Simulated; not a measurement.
# I4N8Cu4Si2Ni2S8, a composed functional: a self-consistent calculation at fixed positions

Program: an electronic-structure code (development build), plane waves with its own PAW datasets. The cell is a stack of two films. It was generated, and needn't be a real material.

## Input

Lengths are in Å, energies in eV and positions fractional. Keys for the starting density, mixing and convergence are left out.

```yaml
crystal:
  lattice:
    - [7.707659, 0.117316, -0.017091]
    - [-0.093136, -6.131599, 0.037643]
    - [-0.024427, -0.067771, 10.832835]
  atoms:
    - { symbol: I, position: [0.366045, 0.467519, 0.260471] }
    - { symbol: I, position: [0.896743, 0.458379, 0.376402] }
    - { symbol: I, position: [0.6966, 0.951823, 0.388186] }
    - { symbol: I, position: [0.200207, 0.973775, 0.271896] }
    - { symbol: "N", position: [0.074316, 0.591999, 0.195661] }
    - { symbol: "N", position: [0.565446, 0.039452, 0.039848] }
    - { symbol: "N", position: [0.992746, 0.572378, 0.042644] }
    - { symbol: "N", position: [0.510527, 0.088979, 0.200592] }
    - { symbol: "N", position: [0.695911, 0.616935, 0.22332] }
    - { symbol: "N", position: [0.190952, 0.031578, 0.016753] }
    - { symbol: "N", position: [0.394636, 0.527595, 0.025234] }
    - { symbol: "N", position: [0.912305, 0.116252, 0.22405] }
    - { symbol: Cu, position: [0.18609, 0.275889, 0.808426] }
    - { symbol: Cu, position: [0.164822, 0.767502, 0.621977] }
    - { symbol: Cu, position: [0.681898, 0.265459, 0.816067] }
    - { symbol: Cu, position: [0.680127, 0.75416, 0.619012] }
    - { symbol: Si, position: [0.925268, 0.757707, 0.899549] }
    - { symbol: Si, position: [0.435018, 0.284298, 0.536287] }
    - { symbol: Ni, position: [0.921253, 0.282512, 0.532765] }
    - { symbol: Ni, position: [0.41899, 0.797645, 0.91173] }
    - { symbol: S, position: [0.155562, 0.905015, 0.810835] }
    - { symbol: S, position: [0.185391, 0.374173, 0.62079] }
    - { symbol: S, position: [0.699084, 0.891861, 0.793095] }
    - { symbol: S, position: [0.644998, 0.382435, 0.621611] }
    - { symbol: S, position: [0.917701, 0.437238, 0.900481] }
    - { symbol: S, position: [0.413692, 0.912755, 0.555602] }
    - { symbol: S, position: [0.920073, 0.895302, 0.519232] }
    - { symbol: S, position: [0.407977, 0.395042, 0.920002] }
kpoints:
  mp_grid: { grid: [3, 3, 2], shift: [0.5, 0.0, 0.0] }
magnetization:
  spin_polarized: false
scf:
  occupations: { method: fermi_dirac, width: 0.0935 }
  lower_state_search: "off"
hamiltonian:
  pseudopotentials: { kind: paw }
  xc:
    exchange: { pbe: { weight: 1.0, kappa: 0.869, mu: 0.1021 } }
    correlation: lyp
basis:
  ecutwfc: 420
```

## Result

- Free energy: -78707.4146 eV per cell, -2810.9791 eV per atom (its zero depends on the PAW datasets)
- Energy extrapolated to zero smearing: -78707.1582 eV per cell
- Valence electrons: 276
- k-points at the start of the run: 10
- Spin: not polarised

Electrons near each atom are the smooth valence density's integral over a sphere (radii in Å: I 1.40, N 1.02, Cu 1.40, Si 1.40, Ni 1.38, S 1.32). The spheres may overlap, only waves up to 11 Å⁻¹ are summed, and the values aren't ionic charges.

| Atom | Electrons |
|---|---|
| I 1 | 14.85 |
| I 2 | 15.37 |
| I 3 | 15.07 |
| I 4 | 14.86 |
| N 5 | 4.34 |
| N 6 | 4.24 |
| N 7 | 4.64 |
| N 8 | 4.32 |
| N 9 | 4.20 |
| N 10 | 4.20 |
| N 11 | 5.18 |
| N 12 | 4.23 |
| Cu 13 | 18.92 |
| Cu 14 | 18.78 |
| Cu 15 | 18.68 |
| Cu 16 | 19.05 |
| Si 17 | 4.01 |
| Si 18 | 3.79 |
| Ni 19 | 18.28 |
| Ni 20 | 17.37 |
| S 21 | 5.50 |
| S 22 | 5.56 |
| S 23 | 5.53 |
| S 24 | 5.71 |
| S 25 | 5.74 |
| S 26 | 5.41 |
| S 27 | 5.57 |
| S 28 | 6.45 |

Long-wave Fourier components of the smooth valence density, as its integral over the cell times exp(-iG·r), in electrons:

| h k l | d, Å | Re | Im |
|---|---|---|---|
| 0 0 1 | 10.832 | -25.0 | 25.9 |
| 1 0 0 | 7.705 | 3.58 | -2.25 |
| 1 0 -1 | 6.291 | -25.9 | -27.1 |
| 1 0 1 | 6.266 | -31.0 | -35.8 |
| 0 1 0 | 6.129 | -0.19 | 0.50 |
| 0 0 2 | 5.416 | -16.1 | 18.0 |
| 0 1 1 | 5.363 | -0.99 | -6.84 |
| 0 1 -1 | 5.306 | -5.72 | -7.38 |
| 1 -1 0 | 4.869 | -21.2 | 16.1 |
| 1 1 0 | 4.727 | -3.83 | -19.1 |
| 1 -1 -1 | 4.462 | 6.46 | -3.18 |
| 1 0 -2 | 4.440 | 13.5 | 25.5 |
| 1 0 2 | 4.422 | -1.84 | 10.3 |
| 1 -1 1 | 4.421 | -4.13 | -13.6 |

This state isn't known to be the ground state.
